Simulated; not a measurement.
# Br4N2C8, PBE: a self-consistent calculation at fixed positions

Program: an electronic-structure code (development build), plane waves with its own PAW datasets. The cell is disordered. It was generated, and needn't be a real material.

## Input

Lengths are in Å, energies in eV and positions fractional. Keys for the starting density, mixing and convergence are left out.

```yaml
crystal:
  lattice:
    - [6.05124, -1.310616, -0.599035]
    - [0.489708, 6.835316, 1.60981]
    - [0.462123, -0.011395, 7.058611]
  atoms:
    - { symbol: Br, position: [0.064544, 0.118911, 0.655171] }
    - { symbol: Br, position: [0.658368, 0.679376, 0.401196] }
    - { symbol: Br, position: [0.706798, 0.1041, 0.983206] }
    - { symbol: Br, position: [0.434713, 0.429113, 0.793793] }
    - { symbol: "N", position: [0.851757, 0.596396, 0.089441] }
    - { symbol: "N", position: [0.031878, 0.024784, 0.254275] }
    - { symbol: C, position: [0.902147, 0.563706, 0.756263] }
    - { symbol: C, position: [0.395945, 0.170193, 0.359484] }
    - { symbol: C, position: [0.24457, 0.748373, 0.883545] }
    - { symbol: C, position: [0.803823, 0.263143, 0.324315] }
    - { symbol: C, position: [0.084496, 0.362201, 0.042059] }
    - { symbol: C, position: [0.339366, 0.881752, 0.178085] }
    - { symbol: C, position: [0.657615, 0.808208, 0.785569] }
    - { symbol: C, position: [0.127648, 0.719207, 0.471091] }
kpoints:
  mp_grid: { grid: [3, 3, 3], shift: [0.0, 0.0, 0.5] }
magnetization:
  spin_polarized: false
scf:
  occupations: { method: cold, width: 0.1268 }
  lower_state_search: "off"
hamiltonian:
  pseudopotentials: { kind: paw }
  xc: pbe
total_charge: 1
basis:
  ecutwfc: 420
```

## Result

- Free energy: -13851.5426 eV per cell, -989.3959 eV per atom (its zero depends on the PAW datasets)
- Energy extrapolated to zero smearing: -13851.5385 eV per cell
- Valence electrons: 69
- k-points at the start of the run: 14
- Spin: not polarised

Electrons near each atom are the smooth valence density's integral over a sphere (radii in Å: Br 1.40, N 1.02, C 1.06). The spheres may overlap, only waves up to 11 Å⁻¹ are summed, and the values aren't ionic charges.

| Atom | Electrons |
|---|---|
| Br 1 | 5.72 |
| Br 2 | 5.71 |
| Br 3 | 5.72 |
| Br 4 | 5.74 |
| N 5 | 4.05 |
| N 6 | 4.07 |
| C 7 | 2.84 |
| C 8 | 2.78 |
| C 9 | 2.80 |
| C 10 | 2.79 |
| C 11 | 2.81 |
| C 12 | 2.83 |
| C 13 | 2.80 |
| C 14 | 2.79 |

Long-wave Fourier components of the smooth valence density, as its integral over the cell times exp(-iG·r), in electrons:

| h k l | d, Å | Re | Im |
|---|---|---|---|
| 0 0 1 | 6.882 | 4.30 | -0.64 |
| 0 1 0 | 6.765 | 0.91 | 1.87 |
| 1 0 0 | 6.141 | 5.53 | 3.88 |
| 0 1 1 | 5.495 | -2.31 | -8.02 |
| 1 -1 0 | 4.947 | 3.24 | -1.23 |
| 1 0 1 | 4.593 | 1.83 | 0.17 |
| 1 0 -1 | 4.571 | -2.17 | 4.74 |
| 1 -1 -1 | 4.370 | -3.89 | -0.71 |
| 0 1 -1 | 4.352 | -1.00 | 4.55 |
| 1 1 0 | 4.231 | 0.71 | -5.51 |
| 1 1 1 | 3.866 | -7.57 | 3.84 |
| 1 -1 1 | 3.737 | -11.9 | 6.53 |
| 0 0 2 | 3.441 | -5.09 | 5.08 |
| 0 1 2 | 3.398 | -4.25 | -0.39 |

This state isn't known to be the ground state.
